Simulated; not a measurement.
# Be8Te8, PBE: a self-consistent calculation at fixed positions

Program: an electronic-structure code (development build), plane waves with its own PAW datasets. The cell is a slab in vacuum. It was generated, and needn't be a real material.

## Input

Lengths are in Å, energies in eV and positions fractional. Keys for the starting density, mixing and convergence are left out.

```yaml
crystal:
  lattice:
    - [3.873706, 0.0, 0.0]
    - [1.942566, 3.430277, 0.0]
    - [0.0, 0.0, 37.271347]
  atoms:
    - { symbol: Be, position: [0.167681, 0.140178, 0.037351] }
    - { symbol: Be, position: [0.375824, 0.447187, 0.117774] }
    - { symbol: Be, position: [0.837643, 0.799335, 0.205425] }
    - { symbol: Be, position: [0.048166, 0.22875, 0.296123] }
    - { symbol: Be, position: [0.474131, 0.5794, 0.385956] }
    - { symbol: Be, position: [0.760114, 0.013541, 0.46412] }
    - { symbol: Be, position: [0.08667, 0.413794, 0.555285] }
    - { symbol: Be, position: [0.402866, 0.622906, 0.6426] }
    - { symbol: Te, position: [0.454285, 0.521307, 0.049451] }
    - { symbol: Te, position: [0.826733, 0.78838, 0.138271] }
    - { symbol: Te, position: [0.107797, 0.154444, 0.227658] }
    - { symbol: Te, position: [0.443105, 0.553382, 0.313044] }
    - { symbol: Te, position: [0.814226, 0.901971, 0.398194] }
    - { symbol: Te, position: [0.132148, 0.345513, 0.487114] }
    - { symbol: Te, position: [0.482315, 0.654269, 0.579464] }
    - { symbol: Te, position: [0.773995, 0.013745, 0.66328] }
kpoints:
  mp_grid: { grid: [5, 5, 1], shift: [0.5, 0.0, 0.0] }
magnetization:
  spin_polarized: false
scf:
  occupations: { method: gaussian, width: 0.0267 }
  lower_state_search: "off"
hamiltonian:
  pseudopotentials: { kind: paw }
  xc: pbe
basis:
  ecutwfc: 420
```

## Result

- Free energy: -56582.9343 eV per cell, -3536.4334 eV per atom (its zero depends on the PAW datasets)
- Energy extrapolated to zero smearing: -56582.9326 eV per cell
- Valence electrons: 144
- k-points at the start of the run: 13
- Spin: not polarised

Electrons near each atom are the smooth valence density's integral over a sphere (radii in Å: Be 1.31, Te 1.40). The spheres may overlap, only waves up to 11 Å⁻¹ are summed, and the values aren't ionic charges.

| Atom | Electrons |
|---|---|
| Be 1 | 2.05 |
| Be 2 | 2.15 |
| Be 3 | 1.98 |
| Be 4 | 2.12 |
| Be 5 | 2.10 |
| Be 6 | 1.97 |
| Be 7 | 1.96 |
| Be 8 | 2.13 |
| Te 9 | 14.34 |
| Te 10 | 14.39 |
| Te 11 | 14.30 |
| Te 12 | 14.35 |
| Te 13 | 14.38 |
| Te 14 | 14.28 |
| Te 15 | 14.32 |
| Te 16 | 14.25 |

Long-wave Fourier components of the smooth valence density, as its integral over the cell times exp(-iG·r), in electrons:

| h k l | d, Å | Re | Im |
|---|---|---|---|
| 0 0 1 | 37.271 | -32.5 | -42.1 |
| 0 0 2 | 18.636 | 6.93 | -30.5 |
| 0 0 3 | 12.424 | 9.09 | -2.78 |
| 0 0 4 | 9.318 | -11.0 | -5.46 |
| 0 0 5 | 7.454 | -1.48 | -17.5 |
| 0 0 6 | 6.212 | 5.24 | -4.55 |
| 0 0 7 | 5.324 | -4.94 | -2.19 |
| 0 0 8 | 4.659 | -5.22 | -11.3 |
| 0 0 9 | 4.141 | 1.76 | -19.4 |
| 0 0 10 | 3.727 | 0.52 | 0.96 |
| 0 1 0 | 3.430 | -5.66 | 11.1 |
| 0 1 1 | 3.416 | -2.13 | 7.23 |
| 0 1 -1 | 3.416 | -6.11 | -4.15 |
| 0 0 11 | 3.388 | -63.7 | -36.3 |

This state isn't known to be the ground state.
